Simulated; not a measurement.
# Zr2B2Si2, PBE: a self-consistent calculation at fixed positions

Program: an electronic-structure code (development build), plane waves with its own PAW datasets. The cell is a known structure type with other elements put in, at an estimated volume. It was generated, and needn't be a real material.

## Input

Lengths are in Å, energies in eV and positions fractional. Keys for the starting density, mixing and convergence are left out.

```yaml
crystal:
  lattice:
    - [3.535068, 0.0, 0.0]
    - [0.0, 3.535068, 0.0]
    - [0.0, 0.0, 7.963946]
  atoms:
    - { symbol: Zr, position: [0.0, 0.5, 0.27] }
    - { symbol: Zr, position: [0.5, 0.0, 0.73] }
    - { symbol: B, position: [0.0, 0.5, 0.625] }
    - { symbol: B, position: [0.5, 0.0, 0.375] }
    - { symbol: Si, position: [0.0, 0.0, 0.0] }
    - { symbol: Si, position: [0.5, 0.5, 0.0] }
kpoints:
  mp_grid: { grid: [5, 5, 3], shift: [0.5, 0.5, 0.5] }
magnetization:
  spin_polarized: false
scf:
  occupations: { method: methfessel_paxton, width: 0.047 }
  lower_state_search: "off"
hamiltonian:
  pseudopotentials: { kind: paw }
  xc: pbe
basis:
  ecutwfc: 420
```

## Result

- Free energy: -9949.4725 eV per cell, -1658.2454 eV per atom (its zero depends on the PAW datasets)
- Energy extrapolated to zero smearing: -9949.4719 eV per cell
- Valence electrons: 38
- k-points at the start of the run: 12
- Spin: not polarised

Electrons near each atom are the smooth valence density's integral over a sphere (radii in Å: Zr 1.40, B 1.15, Si 1.40). The spheres may overlap, only waves up to 11 Å⁻¹ are summed, and the values aren't ionic charges.

| Atom | Electrons |
|---|---|
| Zr 1 | 10.05 |
| Zr 2 | 10.05 |
| B 3 | 2.32 |
| B 4 | 2.32 |
| Si 5 | 3.63 |
| Si 6 | 3.63 |

Long-wave Fourier components of the smooth valence density, as its integral over the cell times exp(-iG·r), in electrons:

| h k l | d, Å | Re | Im |
|---|---|---|---|
| 0 0 1 | 7.964 | 0.27 | 0.00 |
| 0 0 2 | 3.982 | -11.3 | 0.00 |
| 0 1 1 | 3.231 | 0.00 | 10.6 |
| 0 1 -1 | 3.231 | 0.00 | -10.6 |
| 1 0 1 | 3.231 | 0.00 | -10.6 |
| 1 0 -1 | 3.231 | 0.00 | 10.6 |
| 0 0 3 | 2.655 | 6.47 | 0.00 |
| 0 1 2 | 2.644 | 0.00 | -0.37 |
| 0 1 -2 | 2.644 | 0.00 | 0.37 |
| 1 0 2 | 2.644 | 0.00 | 0.37 |
| 1 0 -2 | 2.644 | 0.00 | -0.37 |
| 1 1 0 | 2.500 | -9.73 | 0.00 |
| 1 -1 0 | 2.500 | -9.73 | 0.00 |
| 1 1 1 | 2.385 | 2.82 | 0.00 |

This state isn't known to be the ground state.
